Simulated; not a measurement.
# PNd, r2SCAN: a self-consistent calculation at fixed positions

Program: an electronic-structure code (development build), plane waves with its own PAW datasets. The cell is a known structure type with other elements put in, then strained and with its atoms displaced. It was generated, and needn't be a real material.

## Input

Lengths are in Å, energies in eV and positions fractional. Keys for the starting density, mixing and convergence are left out.

```yaml
crystal:
  lattice:
    - [0.089684, 3.046494, 3.011802]
    - [3.09374, 0.077896, 3.02359]
    - [3.039587, 3.00413, 0.132048]
  atoms:
    - { symbol: P, position: [0.002604, 0.002787, 0.005818] }
    - { symbol: Nd, position: [0.508368, 0.496959, 0.499342] }
kpoints:
  mp_grid: { grid: [5, 5, 5], shift: [0.0, 0.5, 0.5] }
magnetization:
  spin_polarized: false
scf:
  occupations: { method: fermi_dirac }
  lower_state_search: standard
hamiltonian:
  pseudopotentials: { kind: paw }
  xc: r2scan
basis:
  ecutwfc: 500
```

## Result

- Free energy: -8104.9610 eV per cell, -4052.4805 eV per atom (its zero depends on the PAW datasets)
- Energy extrapolated to zero smearing: -8104.7798 eV per cell
- Valence electrons: 19
- k-points at the start of the run: 63
- Spin: not polarised

Electrons near each atom are the smooth valence density's integral over a sphere (radii in Å: P 1.39, Nd 1.40). The spheres may overlap, only waves up to 11 Å⁻¹ are summed, and the values aren't ionic charges.

| Atom | Electrons |
|---|---|
| P 1 | 4.52 |
| Nd 2 | 11.42 |

Long-wave Fourier components of the smooth valence density, as the integral over the cell of the density times exp(-iG·r), in electrons:

| h k l | d, Å | Re | Im |
|---|---|---|---|
| 1 1 1 | 3.564 | -5.31 | 0.05 |
| 0 1 0 | 3.441 | -5.18 | -0.19 |
| 1 0 0 | 3.425 | -5.16 | 0.36 |
| 0 0 1 | 3.358 | -5.10 | -0.12 |
| 0 1 1 | 3.019 | 8.42 | 0.05 |
| 1 0 1 | 2.984 | 8.27 | -0.41 |
| 1 1 0 | 2.947 | 8.10 | -0.27 |
| 1 2 1 | 2.161 | 4.29 | -0.08 |
| 2 1 1 | 2.140 | 4.16 | -0.34 |
| 1 1 2 | 2.134 | 4.15 | -0.14 |
| 1 -1 0 | 2.111 | 4.03 | -0.26 |
| 1 0 -1 | 2.060 | 3.76 | -0.19 |
| 0 1 -1 | 2.056 | 3.74 | 0.06 |
| 1 2 2 | 1.852 | -2.54 | 0.01 |

This state isn't known to be the ground state. Spin polarisation was switched off, and a magnetic state may lie much lower.
